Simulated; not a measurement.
# Pd8Nd6, r2SCAN: a self-consistent calculation at fixed positions

Program: an electronic-structure code (development build), plane waves with its own PAW datasets. The cell is a known structure type with other elements put in, at an estimated volume. It was generated, and needn't be a real material.

## Input

Lengths are in Å, energies in eV and positions fractional. Keys for the starting density, mixing and convergence are left out.

```yaml
crystal:
  lattice:
    - [-3.949008, 3.949008, 3.949008]
    - [3.949008, -3.949008, 3.949008]
    - [3.949008, 3.949008, -3.949008]
  atoms:
    - { symbol: Pd, position: [0.1442, 0.1442, 0.1442] }
    - { symbol: Pd, position: [0.8558, 0.5, 0.0] }
    - { symbol: Pd, position: [0.5, 0.0, 0.3558] }
    - { symbol: Pd, position: [0.0, 0.8558, 0.5] }
    - { symbol: Pd, position: [0.3558, 0.5, 0.0] }
    - { symbol: Pd, position: [0.6442, 0.6442, 0.6442] }
    - { symbol: Pd, position: [0.0, 0.3558, 0.5] }
    - { symbol: Pd, position: [0.5, 0.0, 0.8558] }
    - { symbol: Nd, position: [0.25, 0.625, 0.375] }
    - { symbol: Nd, position: [0.375, 0.25, 0.625] }
    - { symbol: Nd, position: [0.75, 0.875, 0.125] }
    - { symbol: Nd, position: [0.125, 0.75, 0.875] }
    - { symbol: Nd, position: [0.625, 0.375, 0.25] }
    - { symbol: Nd, position: [0.875, 0.125, 0.75] }
kpoints:
  mp_grid: { grid: [3, 3, 3], shift: [0.0, 0.0, 0.0] }
magnetization:
  spin_polarized: false
scf:
  occupations: { method: fermi_dirac }
  lower_state_search: standard
hamiltonian:
  pseudopotentials: { kind: paw }
  xc: r2scan
basis:
  ecutwfc: 500
```

## Result

- Free energy: -99944.4037 eV per cell, -7138.8860 eV per atom (its zero depends on the PAW datasets)
- Energy extrapolated to zero smearing: -99943.4732 eV per cell
- Valence electrons: 228
- k-points at the start of the run: 14 (the crystal's symmetry wasn't imposed)
- Spin: not polarised

Electrons near each atom are the smooth valence density's integral over a sphere (radii in Å: Pd 1.40, Nd 1.40). The spheres may overlap, only waves up to 11 Å⁻¹ are summed, and the values aren't ionic charges.

| Atom | Electrons |
|---|---|
| Pd 1 | 17.71 |
| Pd 2 | 17.71 |
| Pd 3 | 17.71 |
| Pd 4 | 17.71 |
| Pd 5 | 17.71 |
| Pd 6 | 17.71 |
| Pd 7 | 17.71 |
| Pd 8 | 17.71 |
| Nd 9 | 11.98 |
| Nd 10 | 11.98 |
| Nd 11 | 11.98 |
| Nd 12 | 11.98 |
| Nd 13 | 11.98 |
| Nd 14 | 11.98 |

Long-wave Fourier components of the smooth valence density, as its integral over the cell times exp(-iG·r), in electrons:

| h k l | d, Å | Re | Im |
|---|---|---|---|
| 0 2 -1 | 3.224 | 16.2 | -3.77 |
| 1 0 -2 | 3.224 | 16.2 | 3.79 |
| 1 1 0 | 3.224 | -16.2 | -3.76 |
| 1 1 -2 | 3.224 | 16.2 | 3.76 |
| 1 -2 0 | 3.224 | -16.2 | -3.77 |
| 1 -2 1 | 3.224 | 16.2 | 3.77 |
| 2 0 -1 | 3.224 | -16.2 | 3.79 |
| 2 -1 0 | 3.224 | 16.2 | -3.76 |
| 2 -1 -1 | 3.224 | 16.2 | -3.76 |
| 0 1 1 | 3.224 | -16.2 | -3.76 |
| 0 1 -2 | 3.224 | -16.2 | -3.76 |
| 1 0 1 | 3.224 | -16.2 | -3.79 |
| 0 0 2 | 2.792 | 21.6 | 0.00 |
| 0 2 0 | 2.792 | 21.6 | 0.01 |

This state isn't known to be the ground state.
